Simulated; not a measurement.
# O6La2MoNi, r2SCAN: a self-consistent calculation at fixed positions

Program: an electronic-structure code (development build), plane waves with its own PAW datasets. The cell is a known structure type with other elements put in, at an estimated volume. It was generated, and needn't be a real material.

## Input

Lengths are in Å, energies in eV and positions fractional. Keys for the starting density, mixing and convergence are left out.

```yaml
crystal:
  lattice:
    - [0.0, 3.97171397, 3.97171397]
    - [3.97171397, 0.0, 3.97171397]
    - [3.97171397, 3.97171397, 0.0]
  atoms:
    - { symbol: O, position: [0.736, 0.264, 0.264] }
    - { symbol: O, position: [0.264, 0.736, 0.264] }
    - { symbol: O, position: [0.264, 0.736, 0.736] }
    - { symbol: O, position: [0.736, 0.264, 0.736] }
    - { symbol: O, position: [0.264, 0.264, 0.736] }
    - { symbol: O, position: [0.736, 0.736, 0.264] }
    - { symbol: La, position: [0.25, 0.25, 0.25] }
    - { symbol: La, position: [0.75, 0.75, 0.75] }
    - { symbol: Mo, position: [0.5, 0.5, 0.5] }
    - { symbol: Ni, position: [0.0, 0.0, 0.0] }
kpoints:
  mp_grid: { grid: [4, 4, 4], shift: [0.0, 0.0, 0.0] }
magnetization:
  spin_polarized: false
scf:
  occupations: { method: methfessel_paxton, width: 0.0263 }
  lower_state_search: "off"
hamiltonian:
  pseudopotentials: { kind: paw }
  xc: r2scan
basis:
  ecutwfc: 500
```

## Result

- Free energy: -26761.9659 eV per cell, -2676.1966 eV per atom (its zero depends on the PAW datasets)
- Energy extrapolated to zero smearing: -26761.9648 eV per cell
- Valence electrons: 90
- k-points at the start of the run: 8
- Spin: not polarised

Electrons near each atom are the smooth valence density's integral over a sphere (radii in Å: O 0.95, La 1.40, Mo 1.40, Ni 1.38). The spheres may overlap, only waves up to 11 Å⁻¹ are summed, and the values aren't ionic charges.

| Atom | Electrons |
|---|---|
| O 1 | 5.79 |
| O 2 | 5.79 |
| O 3 | 5.79 |
| O 4 | 5.79 |
| O 5 | 5.79 |
| O 6 | 5.79 |
| La 7 | 8.05 |
| La 8 | 8.05 |
| Mo 9 | 14.45 |
| Ni 10 | 17.70 |

Long-wave Fourier components of the smooth valence density, as its integral over the cell times exp(-iG·r), in electrons:

| h k l | d, Å | Re | Im |
|---|---|---|---|
| 0 1 0 | 4.586 | 2.55 | 0.00 |
| 1 0 0 | 4.586 | 2.55 | 0.00 |
| 0 0 1 | 4.586 | 2.55 | 0.00 |
| 1 1 1 | 4.586 | 2.55 | 0.00 |
| 1 1 0 | 3.972 | 23.6 | 0.00 |
| 0 1 1 | 3.972 | 23.6 | 0.00 |
| 1 0 1 | 3.972 | 23.6 | 0.00 |
| 1 2 1 | 2.808 | 18.9 | 0.00 |
| 1 -1 0 | 2.808 | 18.9 | 0.00 |
| 2 1 1 | 2.808 | 18.9 | 0.00 |
| 0 1 -1 | 2.808 | 18.9 | 0.00 |
| 1 0 -1 | 2.808 | 18.9 | 0.00 |
| 1 1 2 | 2.808 | 18.9 | 0.00 |
| 0 2 1 | 2.395 | 6.91 | 0.00 |

This state isn't known to be the ground state.
